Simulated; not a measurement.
# CH4, revPBE: a self-consistent calculation at fixed positions

Program: an electronic-structure code (development build), plane waves with its own PAW datasets. The system is an isolated atom, molecule or cluster in a periodic box.

## Input

Lengths are in Å, energies in eV and positions fractional. Keys for the starting density, mixing and convergence are left out.

```yaml
crystal:
  lattice:
    - [12.756031, 0.0, 0.0]
    - [0.0, 12.670262, 0.0]
    - [0.0, 0.0, 12.515733]
  atoms:
    - { symbol: C, position: [0.489192118, 0.516199449, 0.507425155] }
    - { symbol: H, position: [0.478553971, 0.436022675, 0.489930871] }
    - { symbol: H, position: [0.433090973, 0.537805624, 0.558593824] }
    - { symbol: H, position: [0.566909027, 0.5222064, 0.54561945] }
    - { symbol: H, position: [0.496451318, 0.563977325, 0.441406176] }
kpoints:
  mp_grid: { grid: [1, 1, 1], shift: [0.0, 0.0, 0.0] }
magnetization:
  spin_polarized: false
scf:
  occupations: { method: gaussian, width: 0.0709 }
  lower_state_search: "off"
hamiltonian:
  pseudopotentials: { kind: paw }
  xc: revpbe
basis:
  ecutwfc: 420
```

## Result

- Free energy: -316.8354 eV per cell, -63.3671 eV per atom (its zero depends on the PAW datasets)
- Energy extrapolated to zero smearing: -316.8354 eV per cell
- Valence electrons: 8
- k-points at the start of the run: 1
- Spin: not polarised

Electrons near each atom are the smooth valence density's integral over a sphere (radii in Å: C 1.06, H 0.66). The spheres may overlap, only waves up to 11 Å⁻¹ are summed, and the values aren't ionic charges.

| Atom | Electrons |
|---|---|
| C 1 | 4.81 |
| H 2 | 0.93 |
| H 3 | 1.00 |
| H 4 | 0.86 |
| H 5 | 0.95 |

Long-wave Fourier components of the smooth valence density, as its integral over the cell times exp(-iG·r), in electrons:

| h k l | d, Å | Re | Im |
|---|---|---|---|
| 1 0 0 | 12.756 | -7.61 | -0.42 |
| 0 1 0 | 12.670 | -7.58 | 0.76 |
| 0 0 1 | 12.516 | -7.61 | 0.39 |
| 1 1 0 | 8.989 | 7.23 | -0.33 |
| 1 -1 0 | 8.989 | 7.19 | 1.10 |
| 1 0 1 | 8.934 | 7.26 | 0.06 |
| 1 0 -1 | 8.934 | 7.23 | 0.73 |
| 0 1 1 | 8.904 | 7.19 | -1.10 |
| 0 1 -1 | 8.904 | 7.24 | -0.30 |
| 1 1 1 | 7.301 | -6.88 | 0.65 |
| 1 1 -1 | 7.301 | -6.89 | -0.07 |
| 1 -1 1 | 7.301 | -6.88 | -0.69 |
| 1 -1 -1 | 7.301 | -6.81 | -1.35 |
| 2 0 0 | 6.378 | 6.55 | 0.77 |

This state isn't known to be the ground state.
